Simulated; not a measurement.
# Nd4Sn2Zn10, PBE: a self-consistent calculation at fixed positions

Program: an electronic-structure code (development build), plane waves with its own PAW datasets. The cell is strained, with displaced atoms. It was generated, and needn't be a real material.

## Input

Lengths are in Å, energies in eV and positions fractional. Keys for the starting density, mixing and convergence are left out.

```yaml
crystal:
  lattice:
    - [4.478932, -0.006914, -0.024927]
    - [2.252294, -8.339227, 0.030403]
    - [0.05079, 0.047077, -9.171343]
  atoms:
    - { symbol: Nd, position: [0.782348, 0.408682, 0.747781] }
    - { symbol: Nd, position: [0.201541, 0.598529, 0.258701] }
    - { symbol: Nd, position: [0.965908, 0.998743, 0.983096] }
    - { symbol: Nd, position: [0.999833, 0.008558, 0.4933] }
    - { symbol: Sn, position: [0.444614, 0.105454, 0.749974] }
    - { symbol: Sn, position: [0.570991, 0.885421, 0.25048] }
    - { symbol: Zn, position: [0.180168, 0.614875, 0.893373] }
    - { symbol: Zn, position: [0.848989, 0.372669, 0.385803] }
    - { symbol: Zn, position: [0.789514, 0.371375, 0.11449] }
    - { symbol: Zn, position: [0.1946, 0.618081, 0.614197] }
    - { symbol: Zn, position: [0.342251, 0.302246, 0.00054] }
    - { symbol: Zn, position: [0.65138, 0.691133, 0.48553] }
    - { symbol: Zn, position: [0.645469, 0.691655, 0.014457] }
    - { symbol: Zn, position: [0.340542, 0.308645, 0.526923] }
    - { symbol: Zn, position: [0.600293, 0.788971, 0.754924] }
    - { symbol: Zn, position: [0.399935, 0.21906, 0.248061] }
kpoints:
  mp_grid: { grid: [4, 2, 2], shift: [0.0, 0.0, 0.0] }
magnetization:
  spin_polarized: false
scf:
  occupations: { method: fermi_dirac }
  lower_state_search: "off"
hamiltonian:
  pseudopotentials: { kind: paw }
  xc: pbe
basis:
  ecutwfc: 420
```

## Result

- Free energy: -74562.5276 eV per cell, -4660.1580 eV per atom (its zero depends on the PAW datasets)
- Energy extrapolated to zero smearing: -74561.2240 eV per cell
- Valence electrons: 204
- k-points at the start of the run: 12
- Spin: not polarised

Electrons near each atom are the smooth valence density's integral over a sphere (radii in Å: Nd 1.40, Sn 1.40, Zn 1.40). The spheres may overlap, only waves up to 11 Å⁻¹ are summed, and the values aren't ionic charges.

| Atom | Electrons |
|---|---|
| Nd 1 | 11.54 |
| Nd 2 | 11.54 |
| Nd 3 | 11.45 |
| Nd 4 | 11.45 |
| Sn 5 | 12.43 |
| Sn 6 | 12.38 |
| Zn 7 | 11.32 |
| Zn 8 | 11.34 |
| Zn 9 | 11.36 |
| Zn 10 | 11.34 |
| Zn 11 | 11.37 |
| Zn 12 | 11.34 |
| Zn 13 | 11.36 |
| Zn 14 | 11.35 |
| Zn 15 | 11.25 |
| Zn 16 | 11.27 |

Long-wave Fourier components of the smooth valence density, as its integral over the cell times exp(-iG·r), in electrons:

| h k l | d, Å | Re | Im |
|---|---|---|---|
| 0 0 1 | 9.171 | 0.02 | 0.20 |
| 0 1 0 | 8.335 | -19.6 | -0.99 |
| 0 1 -1 | 6.200 | 9.92 | -0.68 |
| 0 1 1 | 6.137 | -8.39 | 1.43 |
| 0 0 2 | 4.585 | 3.85 | 0.49 |
| 1 1 0 | 4.329 | -19.4 | 2.12 |
| 1 0 0 | 4.322 | -19.1 | 1.86 |
| 0 2 0 | 4.168 | -17.3 | -0.54 |
| 0 1 -2 | 4.035 | -1.16 | -3.79 |
| 0 1 2 | 4.000 | -10.0 | 2.83 |
| 1 0 1 | 3.930 | 1.98 | 2.05 |
| 1 1 1 | 3.927 | -1.85 | 3.63 |
| 1 1 -1 | 3.902 | 4.13 | 2.84 |
| 1 0 -1 | 3.889 | -7.77 | 4.13 |

This state isn't known to be the ground state.
